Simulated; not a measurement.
# Si2NdSr2, PBE: a self-consistent calculation at fixed positions

Program: an electronic-structure code (development build), plane waves with its own PAW datasets. The cell is a known structure type with other elements put in, then strained and with its atoms displaced. It was generated, and needn't be a real material.

## Input

Lengths are in Å, energies in eV and positions fractional. Keys for the starting density, mixing and convergence are left out.

```yaml
crystal:
  lattice:
    - [-0.014181, 4.496972, 0.016373]
    - [4.492988, -0.014181, -0.022968]
    - [2.268142, 2.220908, -5.653932]
  atoms:
    - { symbol: Si, position: [0.365157, 0.421474, 0.219904] }
    - { symbol: Si, position: [0.639735, 0.595607, 0.731876] }
    - { symbol: Nd, position: [0.999621, 0.989847, 0.997128] }
    - { symbol: Sr, position: [0.724546, 0.220883, 0.525166] }
    - { symbol: Sr, position: [0.248993, 0.750273, 0.482027] }
kpoints:
  mp_grid: { grid: [4, 4, 3], shift: [0.0, 0.0, 0.5] }
magnetization:
  spin_polarized: true
scf:
  occupations: { method: fermi_dirac }
hamiltonian:
  pseudopotentials: { kind: paw }
  xc: pbe
basis:
  ecutwfc: 420
```

## Result

- Free energy: -15687.4946 eV per cell, -3137.4989 eV per atom (its zero depends on the PAW datasets)
- Energy extrapolated to zero smearing: -15687.4022 eV per cell
- Valence electrons: 42
- k-points at the start of the run: 26
- Spin: collinear
- Total spin moment of the cell: about 3.7 μB

Electrons near each atom are the smooth valence density's integral over a sphere (radii in Å: Si 1.40, Nd 1.40, Sr 1.40). The spheres may overlap, only waves up to 11 Å⁻¹ are summed, and the values aren't ionic charges. The spin moments are the program's own, from other spheres that don't overlap.

| Atom | Electrons | Spin moment, μB |
|---|---|---|
| Si 1 | 3.39 | -0.03 |
| Si 2 | 3.58 | -0.03 |
| Nd 3 | 11.54 | 3.42 |
| Sr 4 | 8.55 | 0.01 |
| Sr 5 | 8.54 | 0.01 |

Long-wave Fourier components of the smooth valence density, as its integral over the cell times exp(-iG·r), in electrons:

| h k l | d, Å | Re | Im |
|---|---|---|---|
| 0 0 1 | 5.650 | -4.24 | 0.57 |
| 0 1 1 | 4.189 | 7.28 | 0.54 |
| 1 0 0 | 4.189 | 5.29 | 0.00 |
| 1 0 1 | 4.168 | 4.92 | -0.34 |
| 0 1 0 | 4.160 | 6.47 | 0.91 |
| 1 -1 0 | 3.188 | -0.42 | -0.27 |
| 1 1 1 | 3.168 | -0.25 | -0.68 |
| 0 1 2 | 2.901 | 6.53 | 0.99 |
| 1 0 -1 | 2.898 | 9.75 | -0.17 |
| 1 0 2 | 2.877 | 9.12 | 0.65 |
| 0 1 -1 | 2.872 | 5.28 | -0.14 |
| 0 0 2 | 2.825 | 12.5 | -0.74 |
| 1 -1 -1 | 2.792 | 13.8 | -0.33 |
| 1 1 2 | 2.766 | 13.8 | 1.65 |

This state isn't known to be the ground state. An open f shell has many self-consistent states, and a run often ends in a higher one.
